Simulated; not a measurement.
# Ga6Tl2H6, a composed functional: a self-consistent calculation at fixed positions

Program: an electronic-structure code (development build), plane waves with its own PAW datasets. The cell is a known structure type with other elements put in, at an estimated volume, with no exact symmetry. It was generated, and needn't be a real material.

## Input

Lengths are in Å, energies in eV and positions fractional. Keys for the starting density, mixing and convergence are left out.

```yaml
crystal:
  lattice:
    - [-0.0418509, 4.79343431, 4.8417558]
    - [4.75622295, 0.012042, 4.7878629]
    - [4.76167552, 4.74499398, 0.00658943]
  atoms:
    - { symbol: Ga, position: [0.865166, 0.130449, 0.142745] }
    - { symbol: Ga, position: [0.17284, 0.876091, 0.110498] }
    - { symbol: Ga, position: [0.147774, 0.857388, 0.863735] }
    - { symbol: Ga, position: [0.849309, 0.139093, 0.867737] }
    - { symbol: Ga, position: [0.149376, 0.165149, 0.858156] }
    - { symbol: Ga, position: [0.879807, 0.874741, 0.141269] }
    - { symbol: Tl, position: [0.251561, 0.236445, 0.261633] }
    - { symbol: Tl, position: [0.758084, 0.76387, 0.710798] }
    - { symbol: H, position: [0.742793, 0.251085, 0.260089] }
    - { symbol: H, position: [0.275813, 0.715498, 0.266361] }
    - { symbol: H, position: [0.266537, 0.746015, 0.721989] }
    - { symbol: H, position: [0.761945, 0.263559, 0.715007] }
    - { symbol: H, position: [0.270402, 0.266387, 0.73693] }
    - { symbol: H, position: [0.726865, 0.739792, 0.267565] }
kpoints:
  mp_grid: { grid: [3, 4, 3], shift: [0.0, 0.5, 0.0] }
magnetization:
  spin_polarized: false
scf:
  occupations: { method: fermi_dirac }
  lower_state_search: "off"
hamiltonian:
  pseudopotentials: { kind: paw }
  xc: { exchange: rpbe, correlation: lyp }
basis:
  ecutwfc: 420
```

## Result

- Free energy: -45668.2311 eV per cell, -3262.0165 eV per atom (its zero depends on the PAW datasets)
- Energy extrapolated to zero smearing: -45668.2311 eV per cell
- Valence electrons: 110
- k-points at the start of the run: 18
- Spin: not polarised

Electrons near each atom are the smooth valence density's integral over a sphere (radii in Å: Ga 1.40, Tl 1.40, H 0.66). The spheres may overlap, only waves up to 11 Å⁻¹ are summed, and the values aren't ionic charges.

| Atom | Electrons |
|---|---|
| Ga 1 | 16.07 |
| Ga 2 | 15.45 |
| Ga 3 | 15.10 |
| Ga 4 | 15.04 |
| Ga 5 | 14.81 |
| Ga 6 | 16.13 |
| Tl 7 | 11.16 |
| Tl 8 | 11.15 |
| H 9 | 1.06 |
| H 10 | 0.90 |
| H 11 | 0.95 |
| H 12 | 1.02 |
| H 13 | 1.17 |
| H 14 | 0.80 |

Long-wave Fourier components of the smooth valence density, as its integral over the cell times exp(-iG·r), in electrons:

| h k l | d, Å | Re | Im |
|---|---|---|---|
| 1 0 0 | 5.580 | 41.7 | -2.82 |
| 1 1 1 | 5.516 | 43.6 | -4.10 |
| 0 0 1 | 5.505 | 41.7 | 0.53 |
| 0 1 0 | 5.498 | 45.7 | -1.92 |
| 1 1 0 | 4.811 | 22.3 | -1.23 |
| 0 1 1 | 4.780 | 23.0 | -3.93 |
| 1 0 1 | 4.763 | 22.2 | -4.26 |
| 1 0 -1 | 3.408 | 25.5 | -4.20 |
| 2 1 1 | 3.406 | 23.4 | 1.12 |
| 1 -1 0 | 3.386 | 24.9 | 0.96 |
| 1 2 1 | 3.374 | 26.8 | 0.41 |
| 0 1 -1 | 3.364 | 28.1 | 0.37 |
| 1 1 2 | 3.361 | 26.7 | -2.22 |
| 2 1 0 | 2.917 | 1.22 | 3.15 |

This state isn't known to be the ground state.
